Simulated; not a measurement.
# O6Cd2Ge2Se, a composed functional: a self-consistent calculation at fixed positions

Program: an electronic-structure code (development build), plane waves with its own PAW datasets. The cell is a crystal's, with a point defect. It was generated, and needn't be a real material.

## Input

Lengths are in Å, energies in eV and positions fractional. Keys for the starting density, mixing and convergence are left out.

```yaml
crystal:
  lattice:
    - [2.685553, 4.681751, -0.004361]
    - [-2.659654, 4.666798, -0.025497]
    - [0.011999, -3.133007, 5.399501]
  atoms:
    - { symbol: O, position: [0.594365, 0.931694, 0.707336] }
    - { symbol: O, position: [0.127465, 0.569208, 0.696703] }
    - { symbol: O, position: [0.951051, 0.169426, 0.699204] }
    - { symbol: O, position: [0.423267, 0.03041, 0.320209] }
    - { symbol: O, position: [0.791779, 0.480241, 0.301344] }
    - { symbol: O, position: [0.061126, 0.790039, 0.295956] }
    - { symbol: Cd, position: [0.398348, 0.347307, 0.114077] }
    - { symbol: Cd, position: [0.620723, 0.606741, 0.889933] }
    - { symbol: Ge, position: [0.148556, 0.157964, 0.474192] }
    - { symbol: Ge, position: [0.801636, 0.855524, 0.497246] }
    - { symbol: Se, position: [0.042107, 0.924756, 0.021917] }
kpoints:
  mp_grid: { grid: [4, 4, 4], shift: [0.0, 0.5, 0.0] }
magnetization:
  spin_polarized: false
scf:
  occupations: { method: fermi_dirac, width: 0.0446 }
  lower_state_search: "off"
hamiltonian:
  pseudopotentials: { kind: paw }
  xc:
    exchange: { pbe: { weight: 1.0, kappa: 1.243, mu: 0.197 } }
    correlation: pbe
basis:
  ecutwfc: 420
```

## Result

- Free energy: -33909.7341 eV per cell, -3082.7031 eV per atom (its zero depends on the PAW datasets)
- Energy extrapolated to zero smearing: -33909.7228 eV per cell
- Valence electrons: 120
- k-points at the start of the run: 32
- Spin: not polarised

Electrons near each atom are the smooth valence density's integral over a sphere (radii in Å: O 0.95, Cd 1.40, Ge 1.40, Se 1.40). The spheres may overlap, only waves up to 11 Å⁻¹ are summed, and the values aren't ionic charges.

| Atom | Electrons |
|---|---|
| O 1 | 5.66 |
| O 2 | 5.69 |
| O 3 | 5.64 |
| O 4 | 5.82 |
| O 5 | 5.70 |
| O 6 | 5.69 |
| Cd 7 | 18.61 |
| Cd 8 | 18.55 |
| Ge 9 | 13.83 |
| Ge 10 | 14.43 |
| Se 11 | 15.15 |

Long-wave Fourier components of the smooth valence density, as its integral over the cell times exp(-iG·r), in electrons:

| h k l | d, Å | Re | Im |
|---|---|---|---|
| 0 0 1 | 5.389 | 5.64 | -4.06 |
| 1 1 -1 | 4.498 | 11.1 | 3.99 |
| 1 0 0 | 4.474 | 3.91 | 1.16 |
| 0 1 0 | 4.439 | 6.40 | 5.43 |
| 1 1 0 | 4.035 | -1.27 | 1.27 |
| 0 1 -1 | 4.034 | -7.33 | 6.19 |
| 1 0 -1 | 4.025 | -2.84 | -4.17 |
| 1 1 -2 | 3.067 | -27.2 | 3.85 |
| 1 0 1 | 3.057 | -28.1 | -2.95 |
| 0 1 1 | 3.030 | -26.8 | 0.23 |
| 2 1 -1 | 2.699 | 41.5 | 5.13 |
| 0 0 2 | 2.695 | 11.8 | 1.00 |
| 1 2 -1 | 2.686 | 37.2 | 12.7 |
| 1 -1 0 | 2.672 | 38.1 | -9.51 |

This state isn't known to be the ground state.
